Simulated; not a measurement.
# GeRb2Cl6, PBE: a self-consistent calculation at fixed positions

Program: an electronic-structure code (development build), plane waves with its own PAW datasets. The cell is a known structure type with other elements put in, at an estimated volume. It was generated, and needn't be a real material.

## Input

Lengths are in Å, energies in eV and positions fractional. Keys for the starting density, mixing and convergence are left out.

```yaml
crystal:
  lattice:
    - [0.0, 4.980772, 4.980772]
    - [4.980772, 0.0, 4.980772]
    - [4.980772, 4.980772, 0.0]
  atoms:
    - { symbol: Ge, position: [0.0, 0.0, 0.0] }
    - { symbol: Rb, position: [0.25, 0.25, 0.25] }
    - { symbol: Rb, position: [0.75, 0.75, 0.75] }
    - { symbol: Cl, position: [0.76, 0.24, 0.24] }
    - { symbol: Cl, position: [0.24, 0.76, 0.24] }
    - { symbol: Cl, position: [0.24, 0.76, 0.76] }
    - { symbol: Cl, position: [0.76, 0.24, 0.76] }
    - { symbol: Cl, position: [0.24, 0.24, 0.76] }
    - { symbol: Cl, position: [0.76, 0.76, 0.24] }
kpoints:
  mp_grid: { grid: [3, 3, 3], shift: [0.0, 0.0, 0.0] }
magnetization:
  spin_polarized: false
scf:
  occupations: { method: fermi_dirac, width: 0.0105 }
  lower_state_search: "off"
hamiltonian:
  pseudopotentials: { kind: paw }
  xc: pbe
basis:
  ecutwfc: 420
```

## Result

- Free energy: -17318.9594 eV per cell, -1924.3288 eV per atom (its zero depends on the PAW datasets)
- Energy extrapolated to zero smearing: -17318.9594 eV per cell
- Valence electrons: 74
- k-points at the start of the run: 4
- Spin: not polarised

Electrons near each atom are the smooth valence density's integral over a sphere (radii in Å: Ge 1.40, Rb 1.40, Cl 1.28). The spheres may overlap, only waves up to 11 Å⁻¹ are summed, and the values aren't ionic charges.

| Atom | Electrons |
|---|---|
| Ge 1 | 12.88 |
| Rb 2 | 7.46 |
| Rb 3 | 7.46 |
| Cl 4 | 6.19 |
| Cl 5 | 6.19 |
| Cl 6 | 6.19 |
| Cl 7 | 6.19 |
| Cl 8 | 6.19 |
| Cl 9 | 6.19 |

Long-wave Fourier components of the smooth valence density, as its integral over the cell times exp(-iG·r), in electrons:

| h k l | d, Å | Re | Im |
|---|---|---|---|
| 0 0 1 | 5.751 | 14.4 | 0.00 |
| 0 1 0 | 5.751 | 14.4 | 0.00 |
| 1 0 0 | 5.751 | 14.4 | 0.00 |
| 1 1 1 | 5.751 | 14.4 | 0.00 |
| 0 1 1 | 4.981 | 9.77 | 0.00 |
| 1 0 1 | 4.981 | 9.77 | 0.00 |
| 1 1 0 | 4.981 | 9.77 | 0.00 |
| 0 1 -1 | 3.522 | 11.7 | 0.00 |
| 1 0 -1 | 3.522 | 11.7 | 0.00 |
| 1 1 2 | 3.522 | 11.7 | 0.00 |
| 1 2 1 | 3.522 | 11.7 | 0.00 |
| 1 -1 0 | 3.522 | 11.7 | 0.00 |
| 2 1 1 | 3.522 | 11.7 | 0.00 |
| 0 1 2 | 3.003 | 9.04 | 0.00 |

This state isn't known to be the ground state.
